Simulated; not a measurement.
# Au2Gd, a composed functional: a self-consistent calculation at fixed positions

Program: an electronic-structure code (development build), plane waves with its own PAW datasets. The cell is a known structure type with other elements put in, at an estimated volume. It was generated, and needn't be a real material.

## Input

Lengths are in Å, energies in eV and positions fractional. Keys for the starting density, mixing and convergence are left out.

```yaml
crystal:
  lattice:
    - [4.86616931, 0.0, 0.0]
    - [-2.43308466, 4.21422927, 0.0]
    - [0.0, 0.0, 3.18204098]
  atoms:
    - { symbol: Au, position: [0.3333, 0.6667, 0.5] }
    - { symbol: Au, position: [0.6666, 0.3333, 0.5] }
    - { symbol: Gd, position: [0.0, 0.0, 0.0] }
kpoints:
  mp_grid: { grid: [3, 3, 3], shift: [0, 0, 0] }
magnetization:
  spin_polarized: false
scf:
  occupations: { method: gaussian, width: 0.0177 }
hamiltonian:
  pseudopotentials: { kind: paw }
  xc:
    exchange: pbe
    correlation: pbe
    exx: { coeff: 0.193, omega: 0.159 }
basis:
  ecutwfc: 420
```

## Result

The hybrid ran on the mesh above. Its free energy and density were then corrected to a 4×4×6 mesh, by adding the change that a PBE run showed between the two meshes.

- Free energy: -35630.6452 eV per cell, -11876.8817 eV per atom (its zero depends on the PAW datasets)
- Valence electrons: 56
- Spin: not polarised

Electrons near each atom are the smooth valence density's integral over a sphere (radii in Å: Au 1.40, Gd 1.40). The spheres may overlap, only waves up to 11 Å⁻¹ are summed, and the values aren't ionic charges.

| Atom | Electrons |
|---|---|
| Au 1 | 17.90 |
| Au 2 | 17.90 |
| Gd 3 | 15.90 |

Long-wave Fourier components of the smooth valence density, as the integral over the cell of the density times exp(-iG·r), in electrons:

| h k l | d, Å | Re | Im |
|---|---|---|---|
| 0 1 0 | 4.214 | -1.49 | 0.00 |
| 1 0 0 | 4.214 | -1.49 | 0.00 |
| 1 -1 0 | 4.214 | -1.49 | 0.00 |
| 0 0 1 | 3.182 | -13.6 | 0.00 |
| 0 1 1 | 2.539 | 19.0 | 0.00 |
| 0 1 -1 | 2.539 | 19.0 | 0.00 |
| 1 0 1 | 2.539 | 19.0 | 0.00 |
| 1 0 -1 | 2.539 | 19.0 | 0.00 |
| 1 -1 1 | 2.539 | 19.0 | 0.00 |
| 1 -1 -1 | 2.539 | 19.0 | 0.00 |
| 1 1 0 | 2.433 | 27.4 | 0.01 |
| 1 -2 0 | 2.433 | 27.4 | 0.01 |
| 2 -1 0 | 2.433 | 27.4 | 0.01 |
| 0 2 0 | 2.107 | -0.50 | 0.00 |

This state isn't known to be the ground state. Spin polarisation was switched off, and a magnetic state may lie much lower.
